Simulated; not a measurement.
# IrO6Ba2Sr, r2SCAN: a self-consistent calculation at fixed positions

Program: an electronic-structure code (development build), plane waves with its own PAW datasets. The cell is strained, with displaced atoms. It was generated, and needn't be a real material.

## Input

Lengths are in Å, energies in eV and positions fractional. Keys for the starting density, mixing and convergence are left out.

```yaml
crystal:
  lattice:
    - [6.02437, -0.007343, -0.021881]
    - [2.96198, 5.231561, -0.058691]
    - [2.948287, 1.679212, 5.065562]
  atoms:
    - { symbol: Ir, position: [0.494004, 0.49495, 0.501779] }
    - { symbol: O, position: [0.718132, 0.724712, 0.280094] }
    - { symbol: O, position: [0.267684, 0.723869, 0.728005] }
    - { symbol: O, position: [0.726292, 0.283908, 0.720044] }
    - { symbol: O, position: [0.277912, 0.262999, 0.728487] }
    - { symbol: O, position: [0.279018, 0.729277, 0.275105] }
    - { symbol: O, position: [0.722913, 0.285311, 0.272902] }
    - { symbol: Ba, position: [0.239386, 0.251084, 0.249894] }
    - { symbol: Ba, position: [0.745308, 0.750456, 0.73934] }
    - { symbol: Sr, position: [0.002794, 0.997812, 0.00461] }
kpoints:
  mp_grid: { grid: [4, 4, 4], shift: [0.5, 0.0, 0.5] }
magnetization:
  spin_polarized: false
scf:
  occupations: { method: cold, width: 0.2473 }
  lower_state_search: "off"
hamiltonian:
  pseudopotentials: { kind: paw }
  xc: r2scan
basis:
  ecutwfc: 500
```

## Result

- Free energy: -30850.8732 eV per cell, -3085.0873 eV per atom (its zero depends on the PAW datasets)
- Energy extrapolated to zero smearing: -30850.8428 eV per cell
- Valence electrons: 83
- k-points at the start of the run: 32
- Spin: not polarised

Electrons near each atom are the smooth valence density's integral over a sphere (radii in Å: Ir 1.40, O 0.95, Ba 1.40, Sr 1.40). The spheres may overlap, only waves up to 11 Å⁻¹ are summed, and the values aren't ionic charges.

| Atom | Electrons |
|---|---|
| Ir 1 | 16.83 |
| O 2 | 5.67 |
| O 3 | 5.69 |
| O 4 | 5.68 |
| O 5 | 5.69 |
| O 6 | 5.70 |
| O 7 | 5.72 |
| Ba 8 | 7.30 |
| Ba 9 | 7.30 |
| Sr 10 | 8.28 |

Long-wave Fourier components of the smooth valence density, as its integral over the cell times exp(-iG·r), in electrons:

| h k l | d, Å | Re | Im |
|---|---|---|---|
| 0 0 1 | 5.091 | -11.9 | -0.03 |
| 0 1 0 | 4.984 | -11.6 | -0.21 |
| 1 0 0 | 4.963 | -11.4 | -0.65 |
| 1 1 1 | 4.887 | -11.5 | -0.89 |
| 1 1 0 | 4.341 | 19.0 | -0.78 |
| 1 0 1 | 4.323 | 19.2 | -0.75 |
| 0 1 1 | 4.275 | 19.2 | -0.01 |
| 0 1 -1 | 3.117 | 13.7 | 0.03 |
| 1 0 -1 | 3.088 | 13.5 | -0.28 |
| 1 1 2 | 3.045 | 13.3 | 1.19 |
| 1 -1 0 | 3.034 | 13.3 | -0.68 |
| 2 1 1 | 3.012 | 13.0 | 2.00 |
| 1 2 1 | 3.005 | 13.0 | 0.21 |
| 1 1 -1 | 2.659 | -2.67 | -0.20 |

This state isn't known to be the ground state.
